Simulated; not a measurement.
# ThAu2In, r2SCAN +U: a self-consistent calculation at fixed positions

Program: an electronic-structure code (development build), plane waves with its own PAW datasets. The cell is strained, with displaced atoms. It was generated, and needn't be a real material.

## Input

Lengths are in Å, energies in eV and positions fractional. Keys for the starting density, mixing and convergence are left out.

```yaml
crystal:
  lattice:
    - [0.191393, 3.650309, 3.675447]
    - [3.617029, 0.195145, 3.671694]
    - [3.64848, 3.678007, 0.163695]
  atoms:
    - { symbol: Th, position: [0.499269, 0.516457, 0.498994] }
    - { symbol: Au, position: [0.306519, 0.225479, 0.195425] }
    - { symbol: Au, position: [0.72287, 0.798135, 0.753203] }
    - { symbol: In, position: [0.907565, 0.014125, 0.04539] }
kpoints:
  mp_grid: { grid: [5, 5, 5], shift: [0.5, 0.0, 0.5] }
magnetization:
  spin_polarized: false
scf:
  occupations: { method: gaussian, width: 0.1486 }
  lower_state_search: "off"
hamiltonian:
  pseudopotentials: { kind: paw }
  xc: r2scan
  hubbard:
    projectors: all-electron-ortho-atomic
    sites: [{ species: Au, l: d, u_eff: 2.72 }]
basis:
  ecutwfc: 500
```

## Result

- Free energy: -45183.8767 eV per cell, -11295.9692 eV per atom (its zero depends on the PAW datasets)
- Energy extrapolated to zero smearing: -45183.8661 eV per cell
- Valence electrons: 63
- k-points at the start of the run: 63
- Spin: not polarised

Electrons near each atom are the smooth valence density's integral over a sphere (radii in Å: Th 1.40, Au 1.40, In 1.40). The spheres may overlap, only waves up to 11 Å⁻¹ are summed, and the values aren't ionic charges.

| Atom | Electrons |
|---|---|
| Th 1 | 8.54 |
| Au 2 | 18.16 |
| Au 3 | 18.03 |
| In 4 | 11.61 |

Eigenvalues of the Hubbard occupation matrices (for one spin):

- Au 2 5d: 0.95 0.95 0.96 0.97 0.97
- Au 3 5d: 0.95 0.95 0.96 0.97 0.97

Long-wave Fourier components of the smooth valence density, as its integral over the cell times exp(-iG·r), in electrons:

| h k l | d, Å | Re | Im |
|---|---|---|---|
| 1 1 1 | 4.328 | -1.43 | 2.63 |
| 0 0 1 | 4.074 | 8.08 | -1.83 |
| 1 0 0 | 4.029 | -5.68 | 5.81 |
| 0 1 0 | 4.024 | 9.84 | -0.67 |
| 1 1 0 | 3.586 | -13.8 | 8.05 |
| 1 0 1 | 3.559 | -13.3 | 0.71 |
| 0 1 1 | 3.529 | -11.4 | -5.77 |
| 1 1 2 | 2.586 | 28.1 | 2.26 |
| 2 1 1 | 2.584 | 27.2 | 2.39 |
| 1 2 1 | 2.571 | 27.6 | -1.23 |
| 0 1 -1 | 2.471 | 26.9 | -3.52 |
| 1 0 -1 | 2.463 | 22.9 | 0.34 |
| 1 -1 0 | 2.433 | 23.5 | 3.69 |
| 2 2 1 | 2.225 | 4.34 | 3.51 |

This state isn't known to be the ground state.
